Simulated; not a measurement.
# WCu2S4, r2SCAN: a self-consistent calculation at fixed positions

Program: an electronic-structure code (development build), plane waves with its own PAW datasets. The cell matches entry 7117863 of the Crystallography Open Database, at 1.020 times its volume per atom.

## Input

Lengths are in Å, energies in eV and positions fractional. Keys for the starting density, mixing and convergence are left out.

```yaml
crystal:
  lattice:
    - [0.0, 5.480107, 0.0]
    - [5.480107, 0.0, 0.0]
    - [2.740054, 2.740054, -5.06748]
  atoms:
    - { symbol: W, position: [0.0, 0.0, 0.0] }
    - { symbol: Cu, position: [0.0, 0.5, 0.0] }
    - { symbol: Cu, position: [0.5, 0.0, 0.0] }
    - { symbol: S, position: [0.357, 0.357, 0.7622] }
    - { symbol: S, position: [0.643, 0.1192, 0.2378] }
    - { symbol: S, position: [0.8808, 0.8808, 0.7622] }
    - { symbol: S, position: [0.1192, 0.643, 0.2378] }
kpoints:
  mp_grid: { grid: [4, 4, 4], shift: [0.0, 0.0, 0.0] }
magnetization:
  spin_polarized: false
scf:
  occupations: { method: methfessel_paxton, width: 0.2953 }
  lower_state_search: "off"
hamiltonian:
  pseudopotentials: { kind: paw }
  xc: r2scan
basis:
  ecutwfc: 500
```

## Result

- Free energy: -27286.7530 eV per cell, -3898.1076 eV per atom (its zero depends on the PAW datasets)
- Energy extrapolated to zero smearing: -27286.7530 eV per cell
- Valence electrons: 76
- k-points at the start of the run: 13
- Spin: not polarised

Electrons near each atom are the smooth valence density's integral over a sphere (radii in Å: W 1.40, Cu 1.40, S 1.32). The spheres may overlap, only waves up to 11 Å⁻¹ are summed, and the values aren't ionic charges.

| Atom | Electrons |
|---|---|
| W 1 | 13.02 |
| Cu 2 | 18.91 |
| Cu 3 | 18.91 |
| S 4 | 5.55 |
| S 5 | 5.55 |
| S 6 | 5.55 |
| S 7 | 5.55 |

Long-wave Fourier components of the smooth valence density, as its integral over the cell times exp(-iG·r), in electrons:

| h k l | d, Å | Re | Im |
|---|---|---|---|
| 0 0 1 | 5.067 | 46.3 | 0.00 |
| 1 0 1 | 4.821 | 11.5 | 0.00 |
| 0 1 0 | 4.821 | 11.5 | 0.00 |
| 0 1 1 | 4.821 | 11.5 | 0.00 |
| 1 0 0 | 4.821 | 11.5 | 0.00 |
| 1 1 1 | 3.875 | -22.6 | 0.00 |
| 1 -1 0 | 3.875 | -22.6 | 0.00 |
| 1 1 0 | 3.078 | -21.9 | 10.8 |
| 1 1 2 | 3.078 | -21.9 | -10.8 |
| 1 -1 1 | 3.078 | -21.9 | 10.8 |
| 1 -1 -1 | 3.078 | -21.9 | -10.8 |
| 0 1 2 | 2.876 | 6.43 | 0.00 |
| 0 1 -1 | 2.876 | 6.43 | 0.00 |
| 1 0 2 | 2.876 | 6.43 | 0.00 |

This state isn't known to be the ground state.
